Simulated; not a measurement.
# Ba2Ag2Bi2, a composed functional: a self-consistent calculation at fixed positions

Program: an electronic-structure code (development build), plane waves with its own PAW datasets. The cell matches entry 2200912 of the Crystallography Open Database, at 0.989 times its volume per atom.

## Input

Lengths are in Å, energies in eV and positions fractional. Keys for the starting density, mixing and convergence are left out.

```yaml
crystal:
  lattice:
    - [4.924622, 0.0, 0.0]
    - [-2.462311, 4.26485, 0.0]
    - [0.0, 0.0, 9.09246]
  atoms:
    - { symbol: Ba, position: [0.0, 0.0, 0.0] }
    - { symbol: Ba, position: [0.0, 0.0, 0.5] }
    - { symbol: Ag, position: [0.3333, 0.6667, 0.25] }
    - { symbol: Ag, position: [0.6666, 0.3333, 0.75] }
    - { symbol: Bi, position: [0.3333, 0.6667, 0.75] }
    - { symbol: Bi, position: [0.6666, 0.3333, 0.25] }
kpoints:
  mp_grid: { grid: [4, 4, 2], shift: [0.0, 0.0, 0.5] }
magnetization:
  spin_polarized: false
scf:
  occupations: { method: fermi_dirac }
  lower_state_search: "off"
hamiltonian:
  pseudopotentials: { kind: paw }
  xc: { exchange: { rpw86: 0.26, rpbe: 0.74 }, correlation: lda }
basis:
  ecutwfc: 420
```

## Result

- Free energy: -52455.0785 eV per cell, -8742.5131 eV per atom (its zero depends on the PAW datasets)
- Energy extrapolated to zero smearing: -52455.0620 eV per cell
- Valence electrons: 88
- k-points at the start of the run: 7
- Spin: not polarised

Electrons near each atom are the smooth valence density's integral over a sphere (radii in Å: Ba 1.40, Ag 1.40, Bi 1.40). The spheres may overlap, only waves up to 11 Å⁻¹ are summed, and the values aren't ionic charges.

| Atom | Electrons |
|---|---|
| Ba 1 | 7.39 |
| Ba 2 | 7.39 |
| Ag 3 | 18.13 |
| Ag 4 | 18.13 |
| Bi 5 | 13.07 |
| Bi 6 | 13.07 |

Long-wave Fourier components of the smooth valence density, as its integral over the cell times exp(-iG·r), in electrons:

| h k l | d, Å | Re | Im |
|---|---|---|---|
| 0 0 2 | 4.546 | -42.0 | 0.00 |
| 0 1 0 | 4.265 | -15.1 | 0.00 |
| 1 0 0 | 4.265 | -15.1 | -0.01 |
| 1 -1 0 | 4.265 | -15.1 | -0.01 |
| 0 1 1 | 3.861 | 8.05 | 0.00 |
| 0 1 -1 | 3.861 | -8.05 | 0.00 |
| 1 0 1 | 3.861 | -8.05 | 0.00 |
| 1 0 -1 | 3.861 | 8.05 | 0.00 |
| 1 -1 1 | 3.861 | 8.05 | 0.00 |
| 1 -1 -1 | 3.861 | -8.05 | 0.00 |
| 0 1 2 | 3.110 | 28.6 | 0.00 |
| 0 1 -2 | 3.110 | 28.6 | 0.00 |
| 1 0 2 | 3.110 | 28.6 | 0.01 |
| 1 0 -2 | 3.110 | 28.6 | 0.01 |

This state isn't known to be the ground state.
